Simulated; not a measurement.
# K2Li2S2O8, r2SCAN: a self-consistent calculation at fixed positions

Program: an electronic-structure code (development build), plane waves with its own PAW datasets. The cell is disordered. It was generated, and needn't be a real material.

## Input

Lengths are in Å, energies in eV and positions fractional. Keys for the starting density, mixing and convergence are left out.

```yaml
crystal:
  lattice:
    - [6.148476, 1.204357, -0.723224]
    - [0.63967, 6.002563, 1.784603]
    - [-0.906496, 0.018323, 6.335258]
  atoms:
    - { symbol: K, position: [0.146373, 0.029244, 0.502982] }
    - { symbol: K, position: [0.506423, 0.422237, 0.592602] }
    - { symbol: Li, position: [0.748746, 0.477982, 0.077118] }
    - { symbol: Li, position: [0.949358, 0.024568, 0.922124] }
    - { symbol: S, position: [0.235266, 0.249602, 0.899416] }
    - { symbol: S, position: [0.466313, 0.889562, 0.228009] }
    - { symbol: O, position: [0.758242, 0.997681, 0.189801] }
    - { symbol: O, position: [0.337988, 0.725577, 0.972947] }
    - { symbol: O, position: [0.690228, 0.80846, 0.615477] }
    - { symbol: O, position: [0.197103, 0.732804, 0.201321] }
    - { symbol: O, position: [0.133627, 0.457345, 0.211216] }
    - { symbol: O, position: [0.622095, 0.884413, 0.96107] }
    - { symbol: O, position: [0.504374, 0.230405, 0.197304] }
    - { symbol: O, position: [0.903695, 0.665744, 0.312119] }
kpoints:
  mp_grid: { grid: [3, 3, 3], shift: [0.0, 0.0, 0.5] }
magnetization:
  spin_polarized: false
scf:
  occupations: { method: fermi_dirac }
  lower_state_search: "off"
hamiltonian:
  pseudopotentials: { kind: paw }
  xc: r2scan
basis:
  ecutwfc: 500
```

## Result

- Free energy: -9828.8708 eV per cell, -702.0622 eV per atom (its zero depends on the PAW datasets)
- Energy extrapolated to zero smearing: -9828.7136 eV per cell
- Valence electrons: 84
- k-points at the start of the run: 14
- Spin: not polarised

Electrons near each atom are the smooth valence density's integral over a sphere (radii in Å: K 1.40, Li 1.40, S 1.32, O 0.95). The spheres may overlap, only waves up to 11 Å⁻¹ are summed, and the values aren't ionic charges.

| Atom | Electrons |
|---|---|
| K 1 | 7.83 |
| K 2 | 7.84 |
| Li 3 | 2.42 |
| Li 4 | 2.59 |
| S 5 | 5.04 |
| S 6 | 4.96 |
| O 7 | 5.35 |
| O 8 | 5.33 |
| O 9 | 5.30 |
| O 10 | 5.34 |
| O 11 | 5.29 |
| O 12 | 5.31 |
| O 13 | 5.35 |
| O 14 | 5.26 |

Long-wave Fourier components of the smooth valence density, as the integral over the cell of the density times exp(-iG·r), in electrons:

| h k l | d, Å | Re | Im |
|---|---|---|---|
| 0 0 1 | 5.795 | 6.65 | -17.6 |
| 1 0 0 | 5.743 | -8.78 | -4.40 |
| 0 1 0 | 5.704 | 6.94 | 10.8 |
| 0 1 1 | 5.055 | 7.04 | 3.28 |
| 1 0 -1 | 5.024 | -1.79 | 3.44 |
| 1 1 0 | 4.978 | -6.09 | 7.54 |
| 1 1 1 | 3.801 | 8.33 | 7.16 |
| 1 -1 -1 | 3.788 | -10.5 | -2.91 |
| 1 1 -1 | 3.752 | -13.8 | -0.80 |
| 1 0 1 | 3.523 | -5.18 | -7.25 |
| 1 -1 0 | 3.497 | 4.17 | 3.34 |
| 0 1 -1 | 3.494 | -1.28 | 1.79 |
| 0 1 2 | 3.056 | 4.76 | 4.67 |
| 1 0 -2 | 3.036 | -8.62 | -11.1 |

This state isn't known to be the ground state.
